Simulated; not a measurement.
# FeBr2, r2SCAN +U: a self-consistent calculation at fixed positions

Program: an electronic-structure code (development build), plane waves with its own PAW datasets. The cell matches entry 9009102 of the Crystallography Open Database, at 1.039 times its volume per atom.

## Input

Lengths are in Å, energies in eV and positions fractional. Keys for the starting density, mixing and convergence are left out.

```yaml
crystal:
  lattice:
    - [3.787627, 0.0, 0.0]
    - [-1.893813, 3.280186, 0.0]
    - [0.0, 0.0, 6.248571]
  atoms:
    - { symbol: Fe, position: [0.0, 0.0, 0.0] }
    - { symbol: Br, position: [0.33333, 0.66667, 0.25] }
    - { symbol: Br, position: [0.66667, 0.33333, 0.75] }
kpoints:
  mp_grid: { grid: [6, 6, 3], shift: [0.0, 0.0, 0.0] }
magnetization:
  spin_polarized: false
scf:
  occupations: { method: fermi_dirac }
  lower_state_search: "off"
hamiltonian:
  pseudopotentials: { kind: paw }
  xc: r2scan
  hubbard:
    projectors: all-electron-ortho-atomic
    sites: [{ species: Br, l: p, u_eff: 4.91 }]
basis:
  ecutwfc: 500
```

## Result

- Free energy: -10069.3427 eV per cell, -3356.4476 eV per atom (its zero depends on the PAW datasets)
- Energy extrapolated to zero smearing: -10069.3419 eV per cell
- Valence electrons: 30
- k-points at the start of the run: 17
- Spin: not polarised

Electrons near each atom are the smooth valence density's integral over a sphere (radii in Å: Fe 1.40, Br 1.40). The spheres may overlap, only waves up to 11 Å⁻¹ are summed, and the values aren't ionic charges.

| Atom | Electrons |
|---|---|
| Fe 1 | 14.90 |
| Br 2 | 6.13 |
| Br 3 | 6.13 |

Eigenvalues of the Hubbard occupation matrices (for one spin):

- Br 2 4p: 0.92 0.92 0.93
- Br 3 4p: 0.92 0.92 0.93

Long-wave Fourier components of the smooth valence density, as its integral over the cell times exp(-iG·r), in electrons:

| h k l | d, Å | Re | Im |
|---|---|---|---|
| 0 0 1 | 6.249 | 14.4 | 0.00 |
| 1 -1 0 | 3.280 | 8.47 | 0.00 |
| 0 1 0 | 3.280 | 8.47 | 0.00 |
| 1 0 0 | 3.280 | 8.47 | 0.00 |
| 0 0 2 | 3.124 | 5.40 | 0.00 |
| 0 1 1 | 2.904 | 15.7 | 0.00 |
| 0 1 -1 | 2.904 | 6.40 | 0.00 |
| 1 -1 1 | 2.904 | 15.7 | 0.00 |
| 1 -1 -1 | 2.904 | 6.40 | 0.00 |
| 1 0 1 | 2.904 | 6.40 | 0.00 |
| 1 0 -1 | 2.904 | 15.7 | 0.00 |
| 0 1 2 | 2.262 | 10.8 | 0.00 |
| 0 1 -2 | 2.262 | 10.7 | 0.00 |
| 1 -1 2 | 2.262 | 10.8 | 0.00 |

This state isn't known to be the ground state.
